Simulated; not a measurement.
# KAgF6, HSE06: a self-consistent calculation at fixed positions

Program: an electronic-structure code (development build), plane waves with its own PAW datasets. The cell is a known structure type with other elements put in, then strained and with its atoms displaced. It was generated, and needn't be a real material.

## Input

Lengths are in Å, energies in eV and positions fractional. Keys for the starting density, mixing and convergence are left out.

```yaml
crystal:
  lattice:
    - [3.682123, 2.191069, 2.401531]
    - [-3.699413, 2.140236, 2.47322]
    - [-0.052668, -4.273093, 2.385716]
  atoms:
    - { symbol: K, position: [0.499308, 0.45872, 0.494936] }
    - { symbol: Ag, position: [0.013219, 0.001899, 0.02243] }
    - { symbol: F, position: [0.283878, 0.287291, 0.97473] }
    - { symbol: F, position: [0.948974, 0.294228, 0.30461] }
    - { symbol: F, position: [0.275266, 0.999948, 0.283082] }
    - { symbol: F, position: [0.060452, 0.729501, 0.708475] }
    - { symbol: F, position: [0.722316, 0.688814, 0.03069] }
    - { symbol: F, position: [0.720598, 0.036989, 0.723648] }
kpoints:
  mp_grid: { grid: [3, 2, 3], shift: [0, 0, 0] }
magnetization:
  spin_polarized: false
scf:
  occupations: { method: gaussian, width: 0.0384 }
hamiltonian:
  pseudopotentials: { kind: paw }
  xc: hse06
basis:
  ecutwfc: 420
```

## Result

The hybrid ran on the mesh above. Its free energy and density were then corrected to a 4×4×4 mesh, by adding the change that a PBE run showed between the two meshes.

- Free energy: -13972.0570 eV per cell, -1746.5071 eV per atom (its zero depends on the PAW datasets)
- Valence electrons: 70
- k-points at the start of the run: 10
- Spin: not polarised

Electrons near each atom are the smooth valence density's integral over a sphere (radii in Å: K 1.40, Ag 1.40, F 0.96). The spheres may overlap, only waves up to 11 Å⁻¹ are summed, and the values aren't ionic charges.

| Atom | Electrons |
|---|---|
| K 1 | 7.86 |
| Ag 2 | 19.49 |
| F 3 | 6.68 |
| F 4 | 6.64 |
| F 5 | 6.90 |
| F 6 | 6.62 |
| F 7 | 6.63 |
| F 8 | 6.69 |

Long-wave Fourier components of the smooth valence density, as its integral over the cell times exp(-iG·r), in electrons:

| h k l | d, Å | Re | Im |
|---|---|---|---|
| 0 1 0 | 4.846 | 15.0 | -3.52 |
| 1 0 0 | 4.797 | 15.9 | -1.56 |
| 0 0 1 | 4.778 | 14.8 | -2.31 |
| 1 0 -1 | 3.733 | 20.2 | 0.99 |
| 1 -1 0 | 3.690 | 21.7 | -4.25 |
| 0 1 -1 | 3.688 | 22.2 | 2.50 |
| 1 1 0 | 3.184 | 8.94 | -0.48 |
| 0 1 1 | 3.174 | 5.57 | 0.81 |
| 1 0 1 | 3.120 | 7.35 | -2.53 |
| 1 1 -1 | 2.960 | 19.1 | -2.71 |
| 1 -1 -1 | 2.954 | 21.4 | 2.43 |
| 1 -1 1 | 2.888 | 17.7 | -3.59 |
| 0 2 0 | 2.423 | 6.37 | -0.23 |
| 1 1 1 | 2.420 | -21.3 | -1.40 |

This state isn't known to be the ground state.
